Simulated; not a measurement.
# LaBAl2Ru2, PBE with spin-orbit coupling: a self-consistent calculation at fixed positions

Program: an electronic-structure code (development build), plane waves with its own PAW datasets. The cell matches entry 4315144 of the Crystallography Open Database, at 0.974 times its volume per atom.

## Input

Lengths are in Å, energies in eV and positions fractional. Keys for the starting density, mixing and convergence are left out.

```yaml
crystal:
  lattice:
    - [4.173743, 0.0, 0.0]
    - [0.0, 4.173743, 0.0]
    - [0.0, 0.0, 5.611877]
  atoms:
    - { symbol: La, position: [0.0, 0.0, 0.5] }
    - { symbol: B, position: [0.0, 0.0, 0.0] }
    - { symbol: Al, position: [0.5, 0.5, 0.2537] }
    - { symbol: Al, position: [0.5, 0.5, 0.7463] }
    - { symbol: Ru, position: [0.0, 0.5, 0.0], spin: 2, spin_axis: [0.0, 0.0, 1.0] }
    - { symbol: Ru, position: [0.5, 0.0, 0.0], spin: 2, spin_axis: [0.0, 0.0, 1.0] }
kpoints:
  mp_grid: { grid: [4, 4, 3], shift: [0.0, 0.0, 0.5] }
magnetization:
  noncollinear: true
  spin_orbit: true
scf:
  occupations: { method: gaussian, width: 0.0794 }
hamiltonian:
  pseudopotentials: { kind: paw_fr }
  xc: pbe
basis:
  ecutwfc: 420
```

## Result

- Free energy: -19250.4681 eV per cell, -3208.4114 eV per atom (its zero depends on the PAW datasets)
- Energy extrapolated to zero smearing: -19250.4564 eV per cell
- Valence electrons: 52
- k-points at the start of the run: 12
- Spin: spinor wavefunctions, with every site's spin moment under 0.01 μB

Electrons near each atom are the smooth valence density's integral over a sphere (radii in Å: La 1.40, B 1.15, Al 1.40, Ru 1.40). The spheres may overlap, only waves up to 11 Å⁻¹ are summed, and the values aren't ionic charges.

| Atom | Electrons |
|---|---|
| La 1 | 8.25 |
| B 2 | 3.20 |
| Al 3 | 2.47 |
| Al 4 | 2.47 |
| Ru 5 | 15.54 |
| Ru 6 | 15.54 |

Long-wave Fourier components of the smooth valence density, as its integral over the cell times exp(-iG·r), in electrons:

| h k l | d, Å | Re | Im |
|---|---|---|---|
| 0 0 1 | 5.612 | 21.9 | 0.00 |
| 0 1 0 | 4.174 | 5.62 | 0.00 |
| 1 0 0 | 4.174 | 5.62 | 0.00 |
| 0 1 1 | 3.349 | -3.14 | 0.00 |
| 0 1 -1 | 3.349 | -3.14 | 0.00 |
| 1 0 1 | 3.349 | -3.14 | 0.00 |
| 1 0 -1 | 3.349 | -3.14 | 0.00 |
| 1 1 0 | 2.951 | -12.9 | 0.00 |
| 1 -1 0 | 2.951 | -12.9 | 0.00 |
| 0 0 2 | 2.806 | 21.9 | 0.00 |
| 1 1 1 | 2.612 | -18.7 | 0.00 |
| 1 1 -1 | 2.612 | -18.7 | 0.00 |
| 1 -1 1 | 2.612 | -18.7 | 0.00 |
| 1 -1 -1 | 2.612 | -18.7 | 0.00 |

This state isn't known to be the ground state.
